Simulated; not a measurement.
# B5H9, a composed functional: a self-consistent calculation at fixed positions

Program: an electronic-structure code (development build), plane waves with its own PAW datasets. The cell matches entry 2310830 of the Crystallography Open Database, at 1.013 times its volume per atom.

## Input

Lengths are in Å, energies in eV and positions fractional. Keys for the starting density, mixing and convergence are left out.

```yaml
crystal:
  lattice:
    - [0.0, 0.0, 5.403165]
    - [3.595414, -3.595414, 2.701582]
    - [3.595414, 3.595414, -2.701582]
  atoms:
    - { symbol: B, position: [0.202, 0.0, 0.0] }
    - { symbol: H, position: [0.092, 0.328, 0.328] }
    - { symbol: H, position: [0.42, 0.672, 0.328] }
    - { symbol: H, position: [0.092, 0.672, 0.672] }
    - { symbol: H, position: [0.764, 0.328, 0.672] }
    - { symbol: H, position: [0.427, 0.0, 0.0] }
    - { symbol: B, position: [0.0, 0.175, 0.175] }
    - { symbol: B, position: [0.175, 0.825, 0.175] }
    - { symbol: B, position: [0.0, 0.825, 0.825] }
    - { symbol: B, position: [0.825, 0.175, 0.825] }
    - { symbol: H, position: [0.971, 0.0, 0.272] }
    - { symbol: H, position: [0.971, 0.728, 0.0] }
    - { symbol: H, position: [0.699, 0.0, 0.728] }
    - { symbol: H, position: [0.699, 0.272, 0.0] }
kpoints:
  mp_grid: { grid: [4, 4, 4], shift: [0.0, 0.0, 0.0] }
magnetization:
  spin_polarized: false
scf:
  occupations: { method: cold, width: 0.1056 }
  lower_state_search: "off"
hamiltonian:
  pseudopotentials: { kind: paw }
  xc: { exchange: { rpw86: 0.32, slater: 0.68 }, correlation: pbe }
basis:
  ecutwfc: 420
```

## Result

- Free energy: -886.8082 eV per cell, -63.3434 eV per atom (its zero depends on the PAW datasets)
- Energy extrapolated to zero smearing: -886.8082 eV per cell
- Valence electrons: 24
- k-points at the start of the run: 13
- Spin: not polarised

Electrons near each atom are the smooth valence density's integral over a sphere (radii in Å: B 1.15, H 0.66). The spheres may overlap, only waves up to 11 Å⁻¹ are summed, and the values aren't ionic charges.

| Atom | Electrons |
|---|---|
| B 1 | 3.83 |
| H 2 | 0.74 |
| H 3 | 0.74 |
| H 4 | 0.74 |
| H 5 | 0.74 |
| H 6 | 0.74 |
| B 7 | 3.64 |
| B 8 | 3.64 |
| B 9 | 3.64 |
| B 10 | 3.64 |
| H 11 | 0.73 |
| H 12 | 0.73 |
| H 13 | 0.73 |
| H 14 | 0.73 |

Long-wave Fourier components of the smooth valence density, as its integral over the cell times exp(-iG·r), in electrons:

| h k l | d, Å | Re | Im |
|---|---|---|---|
| 0 0 1 | 5.085 | 7.10 | 0.00 |
| 0 1 0 | 5.085 | 7.10 | 0.00 |
| 1 0 0 | 4.320 | 7.62 | -1.28 |
| 1 0 -1 | 4.320 | 7.62 | -1.28 |
| 1 1 0 | 4.320 | 7.62 | -1.28 |
| 1 1 -1 | 4.320 | 7.62 | -1.28 |
| 0 1 -1 | 3.595 | 4.37 | 0.00 |
| 0 1 1 | 3.595 | 4.37 | 0.00 |
| 1 1 -2 | 2.763 | -1.68 | -0.96 |
| 1 2 -1 | 2.763 | -1.68 | -0.96 |
| 1 0 1 | 2.763 | -1.68 | -0.96 |
| 1 0 -2 | 2.763 | -1.68 | -0.96 |
| 1 1 1 | 2.763 | -1.68 | -0.96 |
| 1 2 0 | 2.763 | -1.68 | -0.96 |

This state isn't known to be the ground state.
